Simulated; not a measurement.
# AgGd, PBE: a self-consistent calculation at fixed positions

Program: an electronic-structure code (development build), plane waves with its own PAW datasets. The cell is a known structure type with other elements put in, then strained and with its atoms displaced. It was generated, and needn't be a real material.

## Input

Lengths are in Å, energies in eV and positions fractional. Keys for the starting density, mixing and convergence are left out.

```yaml
crystal:
  lattice:
    - [3.78307, -0.007971, -0.001231]
    - [-0.007971, 3.787201, -0.01177]
    - [-0.001231, -0.01177, 3.755354]
  atoms:
    - { symbol: Ag, position: [0.072971, 0.885665, 0.023753] }
    - { symbol: Gd, position: [0.62878, 0.510346, 0.397864] }
kpoints:
  mp_grid: { grid: [5, 5, 5], shift: [0.0, 0.5, 0.5] }
magnetization:
  spin_polarized: true
scf:
  occupations: { method: fermi_dirac }
hamiltonian:
  pseudopotentials: { kind: paw }
  xc: pbe
basis:
  ecutwfc: 420
```

## Result

- Free energy: -16922.7895 eV per cell, -8461.3947 eV per atom (its zero depends on the PAW datasets)
- Energy extrapolated to zero smearing: -16922.7437 eV per cell
- Valence electrons: 37
- k-points at the start of the run: 63
- Spin: collinear
- Total spin moment of the cell: about 7.2 μB

Electrons near each atom are the smooth valence density's integral over a sphere (radii in Å: Ag 1.40, Gd 1.40). The spheres may overlap, only waves up to 11 Å⁻¹ are summed, and the values aren't ionic charges. The spin moments are the program's own, from other spheres that don't overlap.

| Atom | Electrons | Spin moment, μB |
|---|---|---|
| Ag 1 | 18.14 | 0.01 |
| Gd 2 | 15.73 | 6.89 |

Long-wave Fourier components of the smooth valence density, as its integral over the cell times exp(-iG·r), in electrons:

| h k l | d, Å | Re | Im |
|---|---|---|---|
| 0 1 0 | 3.787 | -1.34 | 10.4 |
| 1 0 0 | 3.783 | 4.57 | 2.48 |
| 0 0 1 | 3.755 | 4.54 | -9.53 |
| 1 -1 0 | 2.682 | 11.3 | -17.0 |
| 0 1 -1 | 2.675 | 14.5 | 2.71 |
| 1 1 0 | 2.671 | 17.0 | -4.19 |
| 1 0 -1 | 2.666 | 12.0 | -12.7 |
| 1 0 1 | 2.664 | 18.6 | -8.08 |
| 0 1 1 | 2.658 | 17.4 | 11.2 |
| 1 -1 1 | 2.187 | -5.25 | -8.21 |
| 1 1 -1 | 2.182 | 8.00 | 11.2 |
| 1 -1 -1 | 2.179 | 3.40 | -0.56 |
| 1 1 1 | 2.171 | 1.91 | 2.73 |
| 0 2 0 | 1.894 | 6.90 | 6.84 |

This state isn't known to be the ground state.
